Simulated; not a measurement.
# K2H6B6, a composed functional: a self-consistent calculation at fixed positions

Program: an electronic-structure code (development build), plane waves with its own PAW datasets. The cell is a known structure type with other elements put in, at an estimated volume. It was generated, and needn't be a real material.

## Input

Lengths are in Å, energies in eV and positions fractional. Keys for the starting density, mixing and convergence are left out.

```yaml
crystal:
  lattice:
    - [0.0, 4.541289, 4.541289]
    - [4.541289, 0.0, 4.541289]
    - [4.541289, 4.541289, 0.0]
  atoms:
    - { symbol: K, position: [0.25, 0.25, 0.25] }
    - { symbol: K, position: [0.75, 0.75, 0.75] }
    - { symbol: H, position: [0.7565, 0.2435, 0.2435] }
    - { symbol: H, position: [0.2435, 0.7565, 0.2435] }
    - { symbol: H, position: [0.2435, 0.7565, 0.7565] }
    - { symbol: H, position: [0.7565, 0.2435, 0.7565] }
    - { symbol: H, position: [0.2435, 0.2435, 0.7565] }
    - { symbol: H, position: [0.7565, 0.7565, 0.2435] }
    - { symbol: B, position: [0.8726, 0.1274, 0.1274] }
    - { symbol: B, position: [0.1274, 0.8726, 0.1274] }
    - { symbol: B, position: [0.1274, 0.8726, 0.8726] }
    - { symbol: B, position: [0.8726, 0.1274, 0.8726] }
    - { symbol: B, position: [0.1274, 0.1274, 0.8726] }
    - { symbol: B, position: [0.8726, 0.8726, 0.1274] }
kpoints:
  mp_grid: { grid: [4, 4, 4], shift: [0.0, 0.0, 0.0] }
magnetization:
  spin_polarized: false
scf:
  occupations: { method: gaussian, width: 0.0326 }
  lower_state_search: "off"
hamiltonian:
  pseudopotentials: { kind: paw }
  xc: { exchange: r2scan, correlation: pbesol }
basis:
  ecutwfc: 500
```

## Result

- Free energy: -4134.7165 eV per cell, -295.3369 eV per atom (its zero depends on the PAW datasets)
- Energy extrapolated to zero smearing: -4134.7165 eV per cell
- Valence electrons: 42
- k-points at the start of the run: 8
- Spin: not polarised

Electrons near each atom are the smooth valence density's integral over a sphere (radii in Å: K 1.40, H 0.66, B 1.15). The spheres may overlap, only waves up to 11 Å⁻¹ are summed, and the values aren't ionic charges.

| Atom | Electrons |
|---|---|
| K 1 | 7.80 |
| K 2 | 7.80 |
| H 3 | 0.91 |
| H 4 | 0.91 |
| H 5 | 0.91 |
| H 6 | 0.91 |
| H 7 | 0.91 |
| H 8 | 0.91 |
| B 9 | 4.14 |
| B 10 | 4.14 |
| B 11 | 4.14 |
| B 12 | 4.14 |
| B 13 | 4.14 |
| B 14 | 4.14 |

Long-wave Fourier components of the smooth valence density, as its integral over the cell times exp(-iG·r), in electrons:

| h k l | d, Å | Re | Im |
|---|---|---|---|
| 0 0 1 | 5.244 | 10.3 | 0.00 |
| 0 1 0 | 5.244 | 10.3 | 0.00 |
| 1 0 0 | 5.244 | 10.3 | 0.00 |
| 1 1 1 | 5.244 | 10.3 | 0.00 |
| 0 1 1 | 4.541 | -2.71 | 0.00 |
| 1 0 1 | 4.541 | -2.71 | 0.00 |
| 1 1 0 | 4.541 | -2.71 | 0.00 |
| 0 1 -1 | 3.211 | 12.2 | 0.00 |
| 1 0 -1 | 3.211 | 12.2 | 0.00 |
| 1 1 2 | 3.211 | 12.2 | 0.00 |
| 1 2 1 | 3.211 | 12.2 | 0.00 |
| 1 -1 0 | 3.211 | 12.2 | 0.00 |
| 2 1 1 | 3.211 | 12.2 | 0.00 |
| 0 1 2 | 2.739 | 1.53 | 0.00 |

This state isn't known to be the ground state.
